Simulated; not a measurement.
# VSe6AgP2Te, r2SCAN: a self-consistent calculation at fixed positions

Program: an electronic-structure code (development build), plane waves with its own PAW datasets. The cell is a crystal's, with a point defect. It was generated, and needn't be a real material.

## Input

Lengths are in Å, energies in eV and positions fractional. Keys for the starting density, mixing and convergence are left out.

```yaml
crystal:
  lattice:
    - [6.473275, -0.071035, -0.090447]
    - [3.298374, -5.643734, 0.017656]
    - [2.158167, 0.053631, -6.991944]
  atoms:
    - { symbol: V, position: [0.299876, 0.345883, 0.025434] }
    - { symbol: Se, position: [0.379462, 0.656177, 0.757905] }
    - { symbol: Se, position: [0.951515, 0.671861, 0.280586] }
    - { symbol: Ag, position: [0.675787, 0.670169, 0.996097] }
    - { symbol: Se, position: [0.719712, 0.052605, 0.759181] }
    - { symbol: Se, position: [0.211231, 0.056716, 0.250388] }
    - { symbol: P, position: [0.046059, 0.043626, 0.81006] }
    - { symbol: P, position: [0.91511, 0.99255, 0.159458] }
    - { symbol: Se, position: [0.598816, 0.276317, 0.239149] }
    - { symbol: Se, position: [0.140757, 0.308535, 0.763516] }
    - { symbol: Te, position: [0.49952, 0.974523, 0.515052] }
kpoints:
  mp_grid: { grid: [4, 3, 3], shift: [0.5, 0.5, 0.5] }
magnetization:
  spin_polarized: false
scf:
  occupations: { method: gaussian, width: 0.0116 }
  lower_state_search: "off"
hamiltonian:
  pseudopotentials: { kind: paw }
  xc: r2scan
total_charge: 2
basis:
  ecutwfc: 500
```

## Result

- Free energy: -51918.3589 eV per cell, -4719.8508 eV per atom (its zero depends on the PAW datasets)
- Energy extrapolated to zero smearing: -51918.3584 eV per cell
- Valence electrons: 152
- k-points at the start of the run: 18
- Spin: not polarised

Electrons near each atom are the smooth valence density's integral over a sphere (radii in Å: V 1.40, Se 1.40, Ag 1.40, P 1.39, Te 1.40). The spheres may overlap, only waves up to 11 Å⁻¹ are summed, and the values aren't ionic charges.

| Atom | Electrons |
|---|---|
| V 1 | 11.87 |
| Se 2 | 14.94 |
| Se 3 | 15.18 |
| Ag 4 | 17.78 |
| Se 5 | 15.02 |
| Se 6 | 14.92 |
| P 7 | 4.94 |
| P 8 | 5.44 |
| Se 9 | 15.40 |
| Se 10 | 15.27 |
| Te 11 | 13.97 |

Long-wave Fourier components of the smooth valence density, as its integral over the cell times exp(-iG·r), in electrons:

| h k l | d, Å | Re | Im |
|---|---|---|---|
| 0 0 1 | 6.960 | 19.5 | 0.44 |
| 0 1 0 | 5.606 | 10.6 | -5.55 |
| 1 1 0 | 5.461 | -22.4 | 5.05 |
| 1 0 0 | 5.335 | -16.1 | -2.85 |
| 1 1 1 | 4.978 | 5.64 | 0.22 |
| 1 0 1 | 4.951 | 7.03 | -4.99 |
| 0 1 -1 | 4.415 | -19.6 | 1.02 |
| 0 1 1 | 4.318 | -22.7 | -2.36 |
| 1 1 -1 | 3.835 | -2.60 | -6.61 |
| 1 0 -1 | 3.759 | -3.86 | 12.1 |
| 0 0 2 | 3.480 | -39.3 | 2.73 |
| 1 0 2 | 3.376 | -22.5 | 18.6 |
| 1 1 2 | 3.362 | -23.8 | -17.1 |
| 1 2 0 | 3.235 | 15.3 | -2.47 |

This state isn't known to be the ground state.
